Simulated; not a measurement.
# O4Bi2K2, PBE: a self-consistent calculation at fixed positions

Program: an electronic-structure code (development build), plane waves with its own PAW datasets. The cell is strained, with displaced atoms. It was generated, and needn't be a real material.

## Input

Lengths are in Å, energies in eV and positions fractional. Keys for the starting density, mixing and convergence are left out.

```yaml
crystal:
  lattice:
    - [3.92155, 3.722396, -0.153378]
    - [4.004017, -3.804112, -0.010552]
    - [3.562928, 0.052896, -4.966771]
  atoms:
    - { symbol: O, position: [0.523731, 0.953099, 0.750007] }
    - { symbol: O, position: [0.072353, 0.455366, 0.797144] }
    - { symbol: O, position: [0.50321, 0.150606, 0.27275] }
    - { symbol: O, position: [0.88579, 0.481868, 0.248124] }
    - { symbol: Bi, position: [0.081316, 0.796112, 0.775798] }
    - { symbol: Bi, position: [0.855686, 0.164787, 0.234027] }
    - { symbol: K, position: [0.601826, 0.404489, 0.72124] }
    - { symbol: K, position: [0.451389, 0.612701, 0.239029] }
kpoints:
  mp_grid: { grid: [4, 4, 4], shift: [0.0, 0.5, 0.5] }
magnetization:
  spin_polarized: false
scf:
  occupations: { method: gaussian, width: 0.0145 }
  lower_state_search: "off"
hamiltonian:
  pseudopotentials: { kind: paw }
  xc: pbe
basis:
  ecutwfc: 420
```

## Result

- Free energy: -30134.3798 eV per cell, -3766.7975 eV per atom (its zero depends on the PAW datasets)
- Energy extrapolated to zero smearing: -30134.3798 eV per cell
- Valence electrons: 72
- k-points at the start of the run: 32
- Spin: not polarised

Electrons near each atom are the smooth valence density's integral over a sphere (radii in Å: O 0.95, Bi 1.40, K 1.40). The spheres may overlap, only waves up to 11 Å⁻¹ are summed, and the values aren't ionic charges.

| Atom | Electrons |
|---|---|
| O 1 | 5.50 |
| O 2 | 5.84 |
| O 3 | 5.79 |
| O 4 | 5.86 |
| Bi 5 | 13.07 |
| Bi 6 | 13.79 |
| K 7 | 7.96 |
| K 8 | 7.97 |

Long-wave Fourier components of the smooth valence density, as the integral over the cell of the density times exp(-iG·r), in electrons:

| h k l | d, Å | Re | Im |
|---|---|---|---|
| 0 1 0 | 4.945 | -4.08 | -3.40 |
| 0 0 1 | 4.889 | 3.08 | -0.44 |
| 1 0 0 | 4.757 | 2.51 | 7.46 |
| 1 0 1 | 4.700 | 18.0 | 2.69 |
| 0 1 1 | 4.659 | -17.0 | 1.61 |
| 1 1 1 | 3.956 | -9.57 | -5.58 |
| 1 -1 0 | 3.761 | -15.9 | -2.41 |
| 1 1 0 | 3.170 | 9.15 | 2.91 |
| 1 -1 1 | 3.037 | 11.6 | 1.23 |
| 1 1 2 | 2.988 | -12.4 | -7.56 |
| 1 -1 -1 | 2.928 | -13.7 | 2.79 |
| 0 1 -1 | 2.894 | 11.5 | 1.43 |
| 1 0 -1 | 2.808 | -5.51 | -4.17 |
| 1 0 2 | 2.773 | 3.49 | -1.55 |

This state isn't known to be the ground state.
